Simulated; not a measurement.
# Lu2K2S4, r2SCAN: a self-consistent calculation at fixed positions

Program: an electronic-structure code (development build), plane waves with its own PAW datasets. The cell is strained, with displaced atoms. It was generated, and needn't be a real material.

## Input

Lengths are in Å, energies in eV and positions fractional. Keys for the starting density, mixing and convergence are left out.

```yaml
crystal:
  lattice:
    - [5.796669, 3.393425, -0.051185]
    - [-2.058041, 3.611348, -0.04194]
    - [-2.003665, 1.145772, 7.71052]
  atoms:
    - { symbol: Lu, position: [0.250447, 0.244685, 0.508439] }
    - { symbol: Lu, position: [0.750533, 0.761881, 0.497776] }
    - { symbol: K, position: [0.001845, 0.022881, 0.999408] }
    - { symbol: K, position: [0.489427, 0.502169, 0.004097] }
    - { symbol: S, position: [0.117466, 0.664495, 0.697715] }
    - { symbol: S, position: [0.603633, 0.155953, 0.70229] }
    - { symbol: S, position: [0.374501, 0.845121, 0.304767] }
    - { symbol: S, position: [0.872078, 0.35156, 0.301257] }
kpoints:
  mp_grid: { grid: [3, 5, 3], shift: [0.5, 0.5, 0.0] }
magnetization:
  spin_polarized: false
scf:
  occupations: { method: fermi_dirac }
  lower_state_search: "off"
hamiltonian:
  pseudopotentials: { kind: paw }
  xc: r2scan
basis:
  ecutwfc: 500
```

## Result

- Free energy: -36212.2920 eV per cell, -4526.5365 eV per atom (its zero depends on the PAW datasets)
- Energy extrapolated to zero smearing: -36212.2920 eV per cell
- Valence electrons: 92
- k-points at the start of the run: 23
- Spin: not polarised

Electrons near each atom are the smooth valence density's integral over a sphere (radii in Å: Lu 1.40, K 1.40, S 1.32). The spheres may overlap, only waves up to 11 Å⁻¹ are summed, and the values aren't ionic charges.

| Atom | Electrons |
|---|---|
| Lu 1 | 22.74 |
| Lu 2 | 22.70 |
| K 3 | 7.83 |
| K 4 | 7.84 |
| S 5 | 5.40 |
| S 6 | 5.38 |
| S 7 | 5.37 |
| S 8 | 5.37 |

Long-wave Fourier components of the smooth valence density, as its integral over the cell times exp(-iG·r), in electrons:

| h k l | d, Å | Re | Im |
|---|---|---|---|
| 0 0 1 | 7.721 | -37.3 | 0.78 |
| 1 0 0 | 6.633 | -0.35 | -0.90 |
| 1 0 -1 | 5.476 | -1.71 | -0.28 |
| 1 0 1 | 4.680 | 1.77 | -0.37 |
| 0 1 0 | 4.033 | 2.12 | -0.65 |
| 0 1 1 | 3.993 | -0.89 | -0.48 |
| 0 0 2 | 3.861 | 38.5 | -1.54 |
| 1 0 -2 | 3.591 | 2.97 | -0.58 |
| 1 1 0 | 3.524 | -23.6 | 0.33 |
| 1 -1 -1 | 3.471 | -24.4 | 0.07 |
| 1 -1 0 | 3.373 | 34.9 | 0.83 |
| 1 1 1 | 3.373 | 34.7 | -2.46 |
| 2 0 0 | 3.316 | -24.1 | 0.96 |
| 0 1 -1 | 3.265 | -3.19 | -1.28 |

This state isn't known to be the ground state.
